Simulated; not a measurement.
# Sn10Li3, a composed functional: a self-consistent calculation at fixed positions

Program: an electronic-structure code (development build), plane waves with its own PAW datasets. The cell is a crystal's, with a point defect. It was generated, and needn't be a real material.

## Input

Lengths are in Å, energies in eV and positions fractional. Keys for the starting density, mixing and convergence are left out.

```yaml
crystal:
  lattice:
    - [10.899225, 0.23379, -0.013223]
    - [0.23379, 10.554837, 0.219687]
    - [-0.004022, 0.066821, 3.015377]
  atoms:
    - { symbol: Sn, position: [0.287359, 0.436399, 0.921102] }
    - { symbol: Sn, position: [0.559279, 0.295307, 0.065806] }
    - { symbol: Sn, position: [0.711669, 0.576, 0.01849] }
    - { symbol: Sn, position: [0.449254, 0.729105, 0.949228] }
    - { symbol: Sn, position: [0.781401, 0.07319, 0.961304] }
    - { symbol: Sn, position: [0.057771, 0.206742, 0.005914] }
    - { symbol: Sn, position: [0.209233, 0.933415, 0.997115] }
    - { symbol: Sn, position: [0.939263, 0.81966, 0.943501] }
    - { symbol: Li, position: [0.315972, 0.178731, 0.525935] }
    - { symbol: Li, position: [0.834108, 0.333293, 0.508114] }
    - { symbol: Li, position: [0.689358, 0.822424, 0.462231] }
    - { symbol: Sn, position: [0.015731, 0.49598, 0.929933] }
    - { symbol: Sn, position: [0.522165, 0.98503, 0.990105] }
kpoints:
  mp_grid: { grid: [2, 2, 6], shift: [0.0, 0.5, 0.0] }
magnetization:
  spin_polarized: false
scf:
  occupations: { method: fermi_dirac, width: 0.1009 }
  lower_state_search: "off"
hamiltonian:
  pseudopotentials: { kind: paw }
  xc: { exchange: { b88: 0.11, slater: 0.89 }, correlation: vwn5 }
basis:
  ecutwfc: 420
```

## Result

- Free energy: -59652.4266 eV per cell, -4588.6482 eV per atom (its zero depends on the PAW datasets)
- Energy extrapolated to zero smearing: -59652.3025 eV per cell
- Valence electrons: 149
- k-points at the start of the run: 12
- Spin: not polarised

Electrons near each atom are the smooth valence density's integral over a sphere (radii in Å: Sn 1.40, Li 1.40). The spheres may overlap, only waves up to 11 Å⁻¹ are summed, and the values aren't ionic charges.

| Atom | Electrons |
|---|---|
| Sn 1 | 12.18 |
| Sn 2 | 12.16 |
| Sn 3 | 12.19 |
| Sn 4 | 12.21 |
| Sn 5 | 12.24 |
| Sn 6 | 12.21 |
| Sn 7 | 12.15 |
| Sn 8 | 12.17 |
| Li 9 | 2.52 |
| Li 10 | 2.55 |
| Li 11 | 2.69 |
| Sn 12 | 12.21 |
| Sn 13 | 12.30 |

Long-wave Fourier components of the smooth valence density, as its integral over the cell times exp(-iG·r), in electrons:

| h k l | d, Å | Re | Im |
|---|---|---|---|
| 1 0 0 | 10.891 | -1.23 | 4.07 |
| 0 1 0 | 10.540 | 4.71 | -1.42 |
| 1 1 0 | 7.745 | -5.91 | -1.72 |
| 1 -1 0 | 7.414 | -0.23 | 6.21 |
| 2 0 0 | 5.446 | 11.3 | -5.24 |
| 0 2 0 | 5.270 | 9.87 | 9.07 |
| 2 1 0 | 4.927 | -13.5 | 1.30 |
| 1 2 0 | 4.827 | 23.4 | -1.83 |
| 2 -1 0 | 4.754 | 15.1 | -2.31 |
| 1 -2 0 | 4.665 | -15.2 | -1.64 |
| 2 2 0 | 3.873 | -28.1 | 1.68 |
| 2 -2 0 | 3.707 | -22.6 | -11.0 |
| 3 0 0 | 3.630 | 1.32 | 0.97 |
| 0 3 0 | 3.513 | -7.32 | 3.67 |

This state isn't known to be the ground state.
